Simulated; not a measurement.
# Tl3Au3Re3, PBE: a self-consistent calculation at fixed positions

Program: an electronic-structure code (development build), plane waves with its own PAW datasets. The cell is a known structure type with other elements put in, at an estimated volume. It was generated, and needn't be a real material.

## Input

Lengths are in Å, energies in eV and positions fractional. Keys for the starting density, mixing and convergence are left out.

```yaml
crystal:
  lattice:
    - [3.711761, 6.428955, 0.0]
    - [-3.711761, 6.428955, 0.0]
    - [0.0, 0.0, 3.639112]
  atoms:
    - { symbol: Tl, position: [0.245, 0.755, 0.0] }
    - { symbol: Tl, position: [0.755, 0.0, 0.0] }
    - { symbol: Tl, position: [0.0, 0.245, 0.0] }
    - { symbol: Au, position: [0.0, 0.0, 0.5] }
    - { symbol: Au, position: [0.3333, 0.3334, 0.0] }
    - { symbol: Au, position: [0.6667, 0.6666, 0.0] }
    - { symbol: Re, position: [0.585, 0.415, 0.5] }
    - { symbol: Re, position: [0.415, 0.0, 0.5] }
    - { symbol: Re, position: [0.0, 0.585, 0.5] }
kpoints:
  mp_grid: { grid: [3, 3, 5], shift: [0.0, 0.0, 0.0] }
magnetization:
  spin_polarized: false
scf:
  occupations: { method: fermi_dirac, width: 0.1446 }
  lower_state_search: "off"
hamiltonian:
  pseudopotentials: { kind: paw }
  xc: pbe
basis:
  ecutwfc: 420
```

## Result

- Free energy: -106371.7267 eV per cell, -11819.0807 eV per atom (its zero depends on the PAW datasets)
- Energy extrapolated to zero smearing: -106371.3320 eV per cell
- Valence electrons: 141
- k-points at the start of the run: 12
- Spin: not polarised

Electrons near each atom are the smooth valence density's integral over a sphere (radii in Å: Tl 1.40, Au 1.40, Re 1.40). The spheres may overlap, only waves up to 11 Å⁻¹ are summed, and the values aren't ionic charges.

| Atom | Electrons |
|---|---|
| Tl 1 | 11.53 |
| Tl 2 | 11.53 |
| Tl 3 | 11.53 |
| Au 4 | 18.37 |
| Au 5 | 17.95 |
| Au 6 | 17.95 |
| Re 7 | 13.20 |
| Re 8 | 13.20 |
| Re 9 | 13.20 |

Long-wave Fourier components of the smooth valence density, as its integral over the cell times exp(-iG·r), in electrons:

| h k l | d, Å | Re | Im |
|---|---|---|---|
| 0 1 0 | 6.429 | 2.35 | 0.00 |
| 1 0 0 | 6.429 | 2.37 | 0.00 |
| 1 1 0 | 6.429 | 2.37 | 0.00 |
| 1 -1 0 | 3.712 | 20.9 | -2.59 |
| 1 2 0 | 3.712 | 20.9 | -2.59 |
| 2 1 0 | 3.712 | 20.9 | 2.59 |
| 0 0 1 | 3.639 | 8.91 | 0.00 |
| 0 2 0 | 3.215 | 9.85 | 0.00 |
| 2 0 0 | 3.215 | 9.82 | 0.00 |
| 2 2 0 | 3.215 | 9.82 | 0.00 |
| 0 1 1 | 3.167 | -10.5 | 0.00 |
| 0 1 -1 | 3.167 | -10.5 | 0.00 |
| 1 0 1 | 3.167 | -10.5 | 0.00 |
| 1 0 -1 | 3.167 | -10.5 | 0.00 |

This state isn't known to be the ground state.
